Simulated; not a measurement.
# Sb4Nb4Au4, a composed functional: a self-consistent calculation at fixed positions

Program: an electronic-structure code (development build), plane waves with its own PAW datasets. The cell is a known structure type with other elements put in, then strained and with its atoms displaced. It was generated, and needn't be a real material.

## Input

Lengths are in Å, energies in eV and positions fractional. Keys for the starting density, mixing and convergence are left out.

```yaml
crystal:
  lattice:
    - [6.737487, 0.00439, -0.030866]
    - [0.002763, 4.410605, 0.021558]
    - [-0.035649, 0.039557, 7.870612]
  atoms:
    - { symbol: Sb, position: [0.275221, 0.266356, 0.097908] }
    - { symbol: Sb, position: [0.23552, 0.807458, 0.606238] }
    - { symbol: Sb, position: [0.760188, 0.260295, 0.391255] }
    - { symbol: Sb, position: [0.741653, 0.720505, 0.871916] }
    - { symbol: Nb, position: [0.527851, 0.285146, 0.702473] }
    - { symbol: Nb, position: [0.975648, 0.748835, 0.177849] }
    - { symbol: Nb, position: [0.018666, 0.259424, 0.812692] }
    - { symbol: Nb, position: [0.498174, 0.753832, 0.288449] }
    - { symbol: Au, position: [0.659816, 0.234608, 0.053411] }
    - { symbol: Au, position: [0.864252, 0.725344, 0.576811] }
    - { symbol: Au, position: [0.164827, 0.225768, 0.442927] }
    - { symbol: Au, position: [0.345589, 0.768488, 0.946885] }
kpoints:
  mp_grid: { grid: [3, 4, 3], shift: [0.0, 0.0, 0.5] }
magnetization:
  spin_polarized: false
scf:
  occupations: { method: fermi_dirac }
  lower_state_search: "off"
hamiltonian:
  pseudopotentials: { kind: paw }
  xc: { exchange: r2scan, correlation: pbe }
basis:
  ecutwfc: 500
```

## Result

- Free energy: -96888.9835 eV per cell, -8074.0820 eV per atom (its zero depends on the PAW datasets)
- Energy extrapolated to zero smearing: -96888.8122 eV per cell
- Valence electrons: 188
- k-points at the start of the run: 19
- Spin: not polarised

Electrons near each atom are the smooth valence density's integral over a sphere (radii in Å: Sb 1.40, Nb 1.40, Au 1.40). The spheres may overlap, only waves up to 11 Å⁻¹ are summed, and the values aren't ionic charges.

| Atom | Electrons |
|---|---|
| Sb 1 | 13.45 |
| Sb 2 | 13.56 |
| Sb 3 | 13.32 |
| Sb 4 | 13.52 |
| Nb 5 | 11.20 |
| Nb 6 | 11.10 |
| Nb 7 | 11.22 |
| Nb 8 | 11.16 |
| Au 9 | 18.15 |
| Au 10 | 18.22 |
| Au 11 | 18.18 |
| Au 12 | 18.18 |

Long-wave Fourier components of the smooth valence density, as its integral over the cell times exp(-iG·r), in electrons:

| h k l | d, Å | Re | Im |
|---|---|---|---|
| 0 0 1 | 7.870 | 3.87 | 3.86 |
| 1 0 0 | 6.737 | 0.36 | 0.92 |
| 1 0 -1 | 5.141 | -21.7 | -2.40 |
| 1 0 1 | 5.095 | -24.6 | 4.27 |
| 0 1 0 | 4.410 | 0.68 | -0.69 |
| 0 0 2 | 3.935 | 22.5 | -3.23 |
| 0 1 1 | 3.864 | -16.6 | -1.51 |
| 0 1 -1 | 3.831 | 13.3 | 2.73 |
| 1 1 0 | 3.692 | -0.53 | -6.46 |
| 1 -1 0 | 3.688 | -0.09 | -11.6 |
| 1 0 -2 | 3.412 | 8.23 | -5.73 |
| 1 0 2 | 3.385 | -5.09 | -9.78 |
| 2 0 0 | 3.369 | -26.7 | 1.34 |
| 1 -1 -1 | 3.357 | -16.9 | 4.70 |

This state isn't known to be the ground state.
